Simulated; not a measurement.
# O4Cm2, BLYP +U: a self-consistent calculation at fixed positions

Program: an electronic-structure code (development build), plane waves with its own PAW datasets. The cell is a known structure type with other elements put in, at an estimated volume. It was generated, and needn't be a real material.

## Input

Lengths are in Å, energies in eV and positions fractional. Keys for the starting density, mixing and convergence are left out.

```yaml
crystal:
  lattice:
    - [3.355457, 0.0, 0.0]
    - [0.0, 3.355457, 0.0]
    - [0.0, 0.0, 6.845953]
  atoms:
    - { symbol: O, position: [0.0, 0.0, 0.0] }
    - { symbol: O, position: [0.5, 0.5, 0.0] }
    - { symbol: O, position: [0.5, 0.0, 0.63] }
    - { symbol: O, position: [0.0, 0.5, 0.37] }
    - { symbol: Cm, position: [0.5, 0.0, 0.27] }
    - { symbol: Cm, position: [0.0, 0.5, 0.73] }
kpoints:
  mp_grid: { grid: [5, 5, 3], shift: [0.5, 0.5, 0.0] }
magnetization:
  spin_polarized: false
scf:
  occupations: { method: cold, width: 0.2708 }
hamiltonian:
  pseudopotentials: { kind: paw }
  xc: blyp
  hubbard: { projectors: atomic, sites: [{ species: Cm, l: f, u_eff: 6.45 }] }
basis:
  ecutwfc: 420
```

## Result

- Free energy: -34724.7361 eV per cell, -5787.4560 eV per atom (its zero depends on the PAW datasets)
- Energy extrapolated to zero smearing: -34724.7097 eV per cell
- Valence electrons: 60
- k-points at the start of the run: 38 (the crystal's symmetry wasn't imposed)
- Spin: not polarised

Electrons near each atom are the smooth valence density's integral over a sphere (radii in Å: O 0.95, Cm 1.40). The spheres may overlap, only waves up to 11 Å⁻¹ are summed, and the values aren't ionic charges.

| Atom | Electrons |
|---|---|
| O 1 | 5.50 |
| O 2 | 5.50 |
| O 3 | 5.69 |
| O 4 | 5.69 |
| Cm 5 | 15.32 |
| Cm 6 | 15.32 |

Eigenvalues of the Hubbard occupation matrices (for one spin):

- Cm 5 5f: 0.03 0.04 0.04 0.48 1.00 1.00 1.00
- Cm 6 5f: 0.03 0.04 0.04 0.48 1.00 1.00 1.00

Long-wave Fourier components of the smooth valence density, as the integral over the cell of the density times exp(-iG·r), in electrons:

| h k l | d, Å | Re | Im |
|---|---|---|---|
| 0 0 1 | 6.846 | -0.28 | 0.00 |
| 0 0 2 | 3.423 | -11.9 | 0.00 |
| 1 0 0 | 3.356 | 0.00 | -0.04 |
| 0 1 1 | 3.013 | 0.00 | -12.3 |
| 0 1 -1 | 3.013 | 0.00 | 12.3 |
| 1 0 1 | 3.013 | 0.00 | 12.3 |
| 1 0 -1 | 3.013 | 0.00 | -12.3 |
| 0 1 2 | 2.396 | 0.00 | -3.89 |
| 0 1 -2 | 2.396 | 0.00 | 3.89 |
| 1 0 2 | 2.396 | 0.00 | 3.90 |
| 1 0 -2 | 2.396 | 0.00 | -3.87 |
| 1 1 0 | 2.373 | -14.5 | 0.00 |
| 1 -1 0 | 2.373 | -14.5 | 0.00 |
| 0 0 3 | 2.282 | 17.5 | 0.00 |

This state isn't known to be the ground state. Spin polarisation was switched off, and a magnetic state may lie much lower.
